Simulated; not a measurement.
# ScGaNi2, HSE06: a self-consistent calculation at fixed positions

Program: an electronic-structure code (development build), plane waves with its own PAW datasets. The cell matches entry 1523490 of the Crystallography Open Database, at 0.987 times its volume per atom.

## Input

Lengths are in Å, energies in eV and positions fractional. Keys for the starting density, mixing and convergence are left out.

```yaml
crystal:
  lattice:
    - [0.0, 2.999083, 2.999083]
    - [2.999083, 0.0, 2.999083]
    - [2.999083, 2.999083, 0.0]
  atoms:
    - { symbol: Sc, position: [0.5, 0.5, 0.5] }
    - { symbol: Ga, position: [0.0, 0.0, 0.0] }
    - { symbol: Ni, position: [0.25, 0.25, 0.25] }
    - { symbol: Ni, position: [0.75, 0.75, 0.75] }
kpoints:
  mp_grid: { grid: [3, 3, 3], shift: [0, 0, 0] }
magnetization:
  spin_polarized: false
scf:
  occupations: { method: fermi_dirac }
hamiltonian:
  pseudopotentials: { kind: paw }
  xc: hse06
basis:
  ecutwfc: 420
```

## Result

The hybrid ran on the mesh above. Its free energy and density were then corrected to a 5×5×5 mesh, by adding the change that a PBE run showed between the two meshes.

- Free energy: -17597.1350 eV per cell, -4399.2838 eV per atom (its zero depends on the PAW datasets)
- Valence electrons: 60
- k-points at the start of the run: 4
- Spin: not polarised

Electrons near each atom are the smooth valence density's integral over a sphere (radii in Å: Sc 1.40, Ga 1.40, Ni 1.38). The spheres may overlap, only waves up to 11 Å⁻¹ are summed, and the values aren't ionic charges.

| Atom | Electrons |
|---|---|
| Sc 1 | 9.83 |
| Ga 2 | 12.39 |
| Ni 3 | 17.90 |
| Ni 4 | 17.90 |

Long-wave Fourier components of the smooth valence density, as its integral over the cell times exp(-iG·r), in electrons:

| h k l | d, Å | Re | Im |
|---|---|---|---|
| 0 0 1 | 3.463 | 2.75 | 0.00 |
| 0 1 0 | 3.463 | 2.75 | 0.00 |
| 1 0 0 | 3.463 | 2.75 | 0.00 |
| 1 1 1 | 3.463 | 2.75 | 0.00 |
| 0 1 1 | 2.999 | -12.0 | 0.00 |
| 1 0 1 | 2.999 | -12.0 | 0.00 |
| 1 1 0 | 2.999 | -12.0 | 0.00 |
| 0 1 -1 | 2.121 | 33.6 | 0.00 |
| 1 0 -1 | 2.121 | 33.6 | 0.00 |
| 1 1 2 | 2.121 | 33.6 | 0.00 |
| 1 2 1 | 2.121 | 33.6 | 0.00 |
| 1 -1 0 | 2.121 | 33.6 | 0.00 |
| 2 1 1 | 2.121 | 33.6 | 0.00 |
| 0 1 2 | 1.808 | 2.92 | 0.00 |

This state isn't known to be the ground state.
